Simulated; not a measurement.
# P4As, r2SCAN: a self-consistent calculation at fixed positions

Program: an electronic-structure code (development build), plane waves with its own PAW datasets. The cell is a crystal's, with a point defect. It was generated, and needn't be a real material.

## Input

Lengths are in Å, energies in eV and positions fractional. Keys for the starting density, mixing and convergence are left out.

```yaml
crystal:
  lattice:
    - [3.660076, -0.020915, -0.008623]
    - [1.863096, -5.809297, -0.036487]
    - [0.011386, -0.02688, -4.913012]
  atoms:
    - { symbol: P, position: [0.158856, 0.789736, 0.920054] }
    - { symbol: P, position: [0.383768, 0.180984, 0.389202] }
    - { symbol: P, position: [0.872321, 0.257744, 0.092135] }
    - { symbol: P, position: [0.607708, 0.768075, 0.545953] }
    - { symbol: As, position: [0.4415, 0.445471, 0.734555] }
kpoints:
  mp_grid: { grid: [5, 3, 4], shift: [0.5, 0.0, 0.5] }
magnetization:
  spin_polarized: false
scf:
  occupations: { method: cold, width: 0.041 }
  lower_state_search: "off"
hamiltonian:
  pseudopotentials: { kind: paw }
  xc: r2scan
basis:
  ecutwfc: 500
```

## Result

- Free energy: -7897.8773 eV per cell, -1579.5755 eV per atom (its zero depends on the PAW datasets)
- Energy extrapolated to zero smearing: -7897.8772 eV per cell
- Valence electrons: 35
- k-points at the start of the run: 30
- Spin: not polarised

Electrons near each atom are the smooth valence density's integral over a sphere (radii in Å: P 1.39, As 1.40). The spheres may overlap, only waves up to 11 Å⁻¹ are summed, and the values aren't ionic charges.

| Atom | Electrons |
|---|---|
| P 1 | 4.32 |
| P 2 | 4.45 |
| P 3 | 4.44 |
| P 4 | 4.28 |
| As 5 | 14.34 |

Long-wave Fourier components of the smooth valence density, as its integral over the cell times exp(-iG·r), in electrons:

| h k l | d, Å | Re | Im |
|---|---|---|---|
| 0 1 0 | 5.798 | -9.71 | -4.21 |
| 0 0 1 | 4.913 | -1.22 | 11.1 |
| 0 1 1 | 3.769 | -0.55 | -11.1 |
| 0 1 -1 | 3.728 | 1.29 | 10.5 |
| 1 1 0 | 3.502 | 8.38 | 5.45 |
| 1 0 0 | 3.479 | -10.8 | -4.25 |
| 0 2 0 | 2.899 | 2.18 | 6.22 |
| 1 1 1 | 2.862 | -2.93 | 7.49 |
| 1 1 -1 | 2.841 | 9.95 | -8.51 |
| 1 0 1 | 2.841 | 8.21 | -8.76 |
| 1 0 -1 | 2.838 | 0.68 | 8.78 |
| 1 2 0 | 2.673 | -4.91 | -7.29 |
| 1 -1 0 | 2.643 | 8.41 | -0.01 |
| 0 2 1 | 2.509 | -7.12 | 7.31 |

This state isn't known to be the ground state.
